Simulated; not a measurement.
# Se4Tl2Ni4, PBE: a self-consistent calculation at fixed positions

Program: an electronic-structure code (development build), plane waves with its own PAW datasets. The cell is strained, with displaced atoms. It was generated, and needn't be a real material.

## Input

Lengths are in Å, energies in eV and positions fractional. Keys for the starting density, mixing and convergence are left out.

```yaml
crystal:
  lattice:
    - [-1.886377, 1.809874, 6.622573]
    - [3.919352, 0.032934, 0.032947]
    - [0.065868, 7.625199, -0.09271]
  atoms:
    - { symbol: Se, position: [0.708312, 0.374934, 0.356037] }
    - { symbol: Se, position: [0.757771, 0.447051, 0.821995] }
    - { symbol: Se, position: [0.285333, 0.678432, 0.222933] }
    - { symbol: Se, position: [0.258926, 0.645819, 0.700979] }
    - { symbol: Tl, position: [0.969496, 0.958723, 0.020658] }
    - { symbol: Tl, position: [0.99562, 0.021506, 0.493524] }
    - { symbol: Ni, position: [0.496873, 0.27285, 0.609012] }
    - { symbol: Ni, position: [0.489442, 0.226022, 0.112572] }
    - { symbol: Ni, position: [0.496421, 0.788648, 0.871282] }
    - { symbol: Ni, position: [0.503487, 0.774416, 0.359359] }
kpoints:
  mp_grid: { grid: [3, 5, 3], shift: [0.0, 0.5, 0.0] }
magnetization:
  spin_polarized: false
scf:
  occupations: { method: fermi_dirac }
  lower_state_search: "off"
hamiltonian:
  pseudopotentials: { kind: paw }
  xc: pbe
basis:
  ecutwfc: 420
```

## Result

- Free energy: -68124.1934 eV per cell, -6812.4193 eV per atom (its zero depends on the PAW datasets)
- Energy extrapolated to zero smearing: -68123.9935 eV per cell
- Valence electrons: 162
- k-points at the start of the run: 23
- Spin: not polarised

Electrons near each atom are the smooth valence density's integral over a sphere (radii in Å: Se 1.40, Tl 1.40, Ni 1.38). The spheres may overlap, only waves up to 11 Å⁻¹ are summed, and the values aren't ionic charges.

| Atom | Electrons |
|---|---|
| Se 1 | 15.31 |
| Se 2 | 14.99 |
| Se 3 | 15.40 |
| Se 4 | 15.02 |
| Tl 5 | 11.20 |
| Tl 6 | 11.22 |
| Ni 7 | 17.77 |
| Ni 8 | 17.60 |
| Ni 9 | 17.48 |
| Ni 10 | 18.05 |

Long-wave Fourier components of the smooth valence density, as the integral over the cell of the density times exp(-iG·r), in electrons:

| h k l | d, Å | Re | Im |
|---|---|---|---|
| 0 0 1 | 7.376 | -4.04 | -1.87 |
| 1 0 0 | 6.660 | -52.4 | 0.83 |
| 1 0 1 | 5.715 | -0.46 | 5.44 |
| 1 0 -1 | 4.418 | 2.96 | -4.64 |
| 0 1 0 | 3.777 | -10.6 | 8.85 |
| 1 -1 0 | 3.742 | -17.6 | -5.97 |
| 0 0 2 | 3.688 | -13.8 | 9.01 |
| 1 0 2 | 3.641 | -14.8 | 9.28 |
| 0 1 1 | 3.482 | 4.96 | -2.17 |
| 1 -1 1 | 3.420 | 1.09 | 0.24 |
| 2 0 1 | 3.372 | 1.19 | 3.51 |
| 2 0 0 | 3.330 | 28.1 | 7.38 |
| 1 -1 -1 | 3.259 | -3.54 | -1.59 |
| 0 1 -1 | 3.253 | 6.13 | 14.3 |

This state isn't known to be the ground state. Spin polarisation was switched off, and a magnetic state may lie much lower.
